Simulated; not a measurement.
# Cd2Pt6F8, a composed functional: a self-consistent calculation at fixed positions

Program: an electronic-structure code (development build), plane waves with its own PAW datasets. The cell is a known structure type with other elements put in, at an estimated volume. It was generated, and needn't be a real material.

## Input

Lengths are in Å, energies in eV and positions fractional. Keys for the starting density, mixing and convergence are left out.

```yaml
crystal:
  lattice:
    - [6.04581, 0.0, 0.0]
    - [0.0, 6.04581, 0.0]
    - [0.0, 0.0, 6.04581]
  atoms:
    - { symbol: Cd, position: [0.0, 0.0, 0.0] }
    - { symbol: Cd, position: [0.5, 0.5, 0.5] }
    - { symbol: Pt, position: [0.25, 0.0, 0.5] }
    - { symbol: Pt, position: [0.5, 0.75, 0.0] }
    - { symbol: Pt, position: [0.75, 0.0, 0.5] }
    - { symbol: Pt, position: [0.5, 0.25, 0.0] }
    - { symbol: Pt, position: [0.0, 0.5, 0.75] }
    - { symbol: Pt, position: [0.0, 0.5, 0.25] }
    - { symbol: F, position: [0.25, 0.25, 0.25] }
    - { symbol: F, position: [0.25, 0.75, 0.75] }
    - { symbol: F, position: [0.75, 0.75, 0.25] }
    - { symbol: F, position: [0.75, 0.25, 0.75] }
    - { symbol: F, position: [0.75, 0.75, 0.75] }
    - { symbol: F, position: [0.75, 0.25, 0.25] }
    - { symbol: F, position: [0.25, 0.25, 0.75] }
    - { symbol: F, position: [0.25, 0.75, 0.25] }
kpoints:
  mp_grid: { grid: [3, 3, 3], shift: [0.5, 0.5, 0.5] }
magnetization:
  spin_polarized: false
scf:
  occupations: { method: fermi_dirac, width: 0.0557 }
  lower_state_search: "off"
hamiltonian:
  pseudopotentials: { kind: paw }
  xc:
    exchange: { pbe: { weight: 1.0, kappa: 0.862, mu: 0.2178 } }
    correlation: lyp
basis:
  ecutwfc: 420
```

## Result

- Free energy: -98006.1868 eV per cell, -6125.3867 eV per atom (its zero depends on the PAW datasets)
- Energy extrapolated to zero smearing: -98006.1027 eV per cell
- Valence electrons: 204
- k-points at the start of the run: 4
- Spin: not polarised

Electrons near each atom are the smooth valence density's integral over a sphere (radii in Å: Cd 1.40, Pt 1.40, F 0.96). The spheres may overlap, only waves up to 11 Å⁻¹ are summed, and the values aren't ionic charges.

| Atom | Electrons |
|---|---|
| Cd 1 | 18.56 |
| Cd 2 | 18.56 |
| Pt 3 | 16.88 |
| Pt 4 | 16.88 |
| Pt 5 | 16.88 |
| Pt 6 | 16.88 |
| Pt 7 | 16.88 |
| Pt 8 | 16.88 |
| F 9 | 6.72 |
| F 10 | 6.72 |
| F 11 | 6.72 |
| F 12 | 6.72 |
| F 13 | 6.72 |
| F 14 | 6.72 |
| F 15 | 6.72 |
| F 16 | 6.72 |

Long-wave Fourier components of the smooth valence density, as its integral over the cell times exp(-iG·r), in electrons:

| h k l | d, Å | Re | Im |
|---|---|---|---|
| 0 1 1 | 4.275 | 4.49 | 0.00 |
| 0 1 -1 | 4.275 | 4.49 | 0.00 |
| 1 0 1 | 4.275 | 4.49 | 0.00 |
| 1 0 -1 | 4.275 | 4.49 | 0.00 |
| 1 1 0 | 4.275 | 4.49 | 0.00 |
| 1 -1 0 | 4.275 | 4.49 | 0.00 |
| 0 0 2 | 3.023 | 6.42 | 0.00 |
| 0 2 0 | 3.023 | 6.42 | 0.00 |
| 2 0 0 | 3.023 | 6.42 | 0.00 |
| 0 1 2 | 2.704 | 39.1 | 0.00 |
| 0 1 -2 | 2.704 | 39.1 | 0.00 |
| 0 2 1 | 2.704 | -39.1 | 0.00 |
| 0 2 -1 | 2.704 | -39.1 | 0.00 |
| 1 0 2 | 2.704 | -39.1 | 0.00 |

This state isn't known to be the ground state.
